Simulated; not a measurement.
# Al12S12Br12, PBE: a self-consistent calculation at fixed positions

Program: an electronic-structure code (development build), plane waves with its own PAW datasets. The cell is a slab in vacuum. It was generated, and needn't be a real material.

## Input

Lengths are in Å, energies in eV and positions fractional. Keys for the starting density, mixing and convergence are left out.

```yaml
crystal:
  lattice:
    - [7.380788, 0.0, 0.0]
    - [-0.65819, 8.666993, 0.0]
    - [0.0, 0.0, 26.42594056]
  atoms:
    - { symbol: Al, position: [0.127252, 0.124518, 0.32307315] }
    - { symbol: Al, position: [0.101937, 0.162699, 0.46430464] }
    - { symbol: Al, position: [0.069161, 0.175442, 0.6040285] }
    - { symbol: Al, position: [0.84318, 0.879581, 0.39165424] }
    - { symbol: Al, position: [0.814457, 0.900415, 0.53790022] }
    - { symbol: Al, position: [0.772707, 0.918381, 0.67450947] }
    - { symbol: Al, position: [0.631348, 0.371197, 0.32695324] }
    - { symbol: Al, position: [0.609611, 0.394575, 0.4641016] }
    - { symbol: Al, position: [0.560495, 0.41337, 0.60393778] }
    - { symbol: Al, position: [0.344024, 0.649143, 0.39188406] }
    - { symbol: Al, position: [0.314924, 0.670524, 0.53675286] }
    - { symbol: Al, position: [0.280985, 0.694216, 0.67834636] }
    - { symbol: S, position: [0.799765, 0.04732, 0.32431208] }
    - { symbol: S, position: [0.761945, 0.072398, 0.46063968] }
    - { symbol: S, position: [0.734117, 0.078541, 0.60456935] }
    - { symbol: S, position: [0.181039, 0.975553, 0.39427466] }
    - { symbol: S, position: [0.154075, 0.989322, 0.5353541] }
    - { symbol: S, position: [0.120055, 0.010518, 0.67833945] }
    - { symbol: S, position: [0.272677, 0.456146, 0.32365805] }
    - { symbol: S, position: [0.254146, 0.477868, 0.46235898] }
    - { symbol: S, position: [0.233705, 0.502601, 0.60671631] }
    - { symbol: S, position: [0.684885, 0.565419, 0.39530106] }
    - { symbol: S, position: [0.655247, 0.572995, 0.53387671] }
    - { symbol: S, position: [0.62485, 0.596631, 0.67629789] }
    - { symbol: Br, position: [0.471338, 0.816224, 0.32435269] }
    - { symbol: Br, position: [0.446202, 0.853073, 0.4640705] }
    - { symbol: Br, position: [0.409352, 0.864018, 0.60538234] }
    - { symbol: Br, position: [0.499753, 0.193461, 0.39444573] }
    - { symbol: Br, position: [0.478881, 0.21273, 0.53812139] }
    - { symbol: Br, position: [0.430901, 0.228021, 0.6779688] }
    - { symbol: Br, position: [0.980351, 0.689287, 0.32165364] }
    - { symbol: Br, position: [0.954542, 0.712387, 0.46134468] }
    - { symbol: Br, position: [0.915108, 0.720125, 0.6066567] }
    - { symbol: Br, position: [0.997771, 0.337193, 0.39312213] }
    - { symbol: Br, position: [0.971636, 0.360612, 0.53675978] }
    - { symbol: Br, position: [0.938703, 0.370139, 0.67724739] }
kpoints:
  mp_grid: { grid: [3, 2, 1], shift: [0.0, 0.0, 0.0] }
magnetization:
  spin_polarized: false
scf:
  occupations: { method: fermi_dirac }
  lower_state_search: "off"
hamiltonian:
  pseudopotentials: { kind: paw }
  xc: pbe
efield:
  axis: 3
  dipole_correction: true
  amplitude: 0.015
basis:
  ecutwfc: 420
```

## Result

- Free energy: -50682.6883 eV per cell, -1407.8525 eV per atom (its zero depends on the PAW datasets)
- Energy extrapolated to zero smearing: -50682.5151 eV per cell
- Valence electrons: 192
- k-points at the start of the run: 4
- Spin: not polarised

Electrons near each atom are the smooth valence density's integral over a sphere (radii in Å: Al 1.40, S 1.32, Br 1.40). The spheres may overlap, only waves up to 11 Å⁻¹ are summed, and the values aren't ionic charges.

| Atom | Electrons |
|---|---|
| Al 1 | 1.78 |
| Al 2 | 1.84 |
| Al 3 | 1.84 |
| Al 4 | 1.93 |
| Al 5 | 1.84 |
| Al 6 | 1.73 |
| Al 7 | 1.69 |
| Al 8 | 1.89 |
| Al 9 | 1.92 |
| Al 10 | 1.90 |
| Al 11 | 1.86 |
| Al 12 | 1.65 |
| S 13 | 5.22 |
| S 14 | 5.28 |
| S 15 | 5.37 |
| S 16 | 5.35 |
| S 17 | 5.31 |
| S 18 | 5.11 |
| S 19 | 5.07 |
| S 20 | 5.28 |
| S 21 | 5.32 |
| S 22 | 5.34 |
| S 23 | 5.35 |
| S 24 | 5.08 |
| Br 25 | 6.06 |
| Br 26 | 6.11 |
| Br 27 | 6.16 |
| Br 28 | 6.15 |
| Br 29 | 6.14 |
| Br 30 | 5.99 |
| Br 31 | 6.00 |
| Br 32 | 6.12 |
| Br 33 | 6.12 |
| Br 34 | 6.11 |
| Br 35 | 6.12 |
| Br 36 | 5.98 |

Long-wave Fourier components of the smooth valence density, as the integral over the cell of the density times exp(-iG·r), in electrons:

| h k l | d, Å | Re | Im |
|---|---|---|---|
| 0 0 1 | 26.426 | -139 | -0.24 |
| 0 0 2 | 13.213 | 31.8 | 0.70 |
| 0 0 3 | 8.809 | 35.6 | -0.89 |
| 0 1 0 | 8.667 | -0.26 | 0.64 |
| 0 1 1 | 8.235 | 5.07 | -1.11 |
| 0 1 -1 | 8.235 | -5.60 | 0.58 |
| 1 0 0 | 7.360 | 1.83 | -0.65 |
| 0 1 2 | 7.247 | -1.42 | 0.14 |
| 0 1 -2 | 7.247 | 3.44 | -1.04 |
| 1 0 1 | 7.090 | -0.87 | -0.87 |
| 1 0 -1 | 7.090 | -0.90 | 1.16 |
| 0 0 4 | 6.606 | -28.7 | 0.31 |
| 1 0 2 | 6.429 | -0.81 | 1.60 |
| 1 0 -2 | 6.429 | -0.74 | -0.27 |

This state isn't known to be the ground state.
